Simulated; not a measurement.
# Si4Hf4Pd4, LDA: a self-consistent calculation at fixed positions

Program: an electronic-structure code (development build), plane waves with its own PAW datasets. The cell is a known structure type with other elements put in, at an estimated volume. It was generated, and needn't be a real material.

## Input

Lengths are in Å, energies in eV and positions fractional. Keys for the starting density, mixing and convergence are left out.

```yaml
crystal:
  lattice:
    - [6.539747, 0.0, 0.0]
    - [0.0, 3.877514, 0.0]
    - [0.0, 0.0, 7.495395]
  atoms:
    - { symbol: Si, position: [0.7573, 0.25, 0.6223] }
    - { symbol: Si, position: [0.7427, 0.75, 0.1223] }
    - { symbol: Si, position: [0.2573, 0.25, 0.8777] }
    - { symbol: Si, position: [0.2427, 0.75, 0.3777] }
    - { symbol: Hf, position: [0.0257, 0.25, 0.1779] }
    - { symbol: Hf, position: [0.4743, 0.75, 0.6779] }
    - { symbol: Hf, position: [0.5257, 0.25, 0.3221] }
    - { symbol: Hf, position: [0.9743, 0.75, 0.8221] }
    - { symbol: Pd, position: [0.1448, 0.25, 0.5631] }
    - { symbol: Pd, position: [0.3552, 0.75, 0.0631] }
    - { symbol: Pd, position: [0.6448, 0.25, 0.9369] }
    - { symbol: Pd, position: [0.8552, 0.75, 0.4369] }
kpoints:
  mp_grid: { grid: [3, 5, 3], shift: [0.5, 0.0, 0.0] }
magnetization:
  spin_polarized: false
scf:
  occupations: { method: fermi_dirac }
  lower_state_search: "off"
hamiltonian:
  pseudopotentials: { kind: paw }
  xc: lda
basis:
  ecutwfc: 420
```

## Result

- Free energy: -91732.6962 eV per cell, -7644.3914 eV per atom (its zero depends on the PAW datasets)
- Energy extrapolated to zero smearing: -91732.6516 eV per cell
- Valence electrons: 192
- k-points at the start of the run: 12
- Spin: not polarised

Electrons near each atom are the smooth valence density's integral over a sphere (radii in Å: Si 1.40, Hf 1.40, Pd 1.40). The spheres may overlap, only waves up to 11 Å⁻¹ are summed, and the values aren't ionic charges.

| Atom | Electrons |
|---|---|
| Si 1 | 3.84 |
| Si 2 | 3.84 |
| Si 3 | 3.84 |
| Si 4 | 3.84 |
| Hf 5 | 24.06 |
| Hf 6 | 24.06 |
| Hf 7 | 24.06 |
| Hf 8 | 24.06 |
| Pd 9 | 17.64 |
| Pd 10 | 17.64 |
| Pd 11 | 17.64 |
| Pd 12 | 17.64 |

Long-wave Fourier components of the smooth valence density, as its integral over the cell times exp(-iG·r), in electrons:

| h k l | d, Å | Re | Im |
|---|---|---|---|
| 1 0 1 | 4.928 | 3.42 | 0.00 |
| 1 0 -1 | 4.928 | 3.42 | 0.00 |
| 0 0 2 | 3.748 | -10.5 | 0.00 |
| 0 1 1 | 3.444 | -43.8 | 0.00 |
| 0 1 -1 | 3.444 | 43.8 | 0.00 |
| 2 0 0 | 3.270 | 51.9 | 0.00 |
| 1 0 2 | 3.252 | -31.5 | 0.00 |
| 1 0 -2 | 3.252 | 31.5 | 0.00 |
| 1 1 1 | 3.047 | 26.1 | 0.00 |
| 1 1 -1 | 3.047 | 26.1 | 0.00 |
| 1 -1 1 | 3.047 | -26.1 | 0.00 |
| 1 -1 -1 | 3.047 | -26.1 | 0.00 |
| 2 0 1 | 2.997 | -2.63 | 0.00 |
| 2 0 -1 | 2.997 | 2.63 | 0.00 |

This state isn't known to be the ground state.
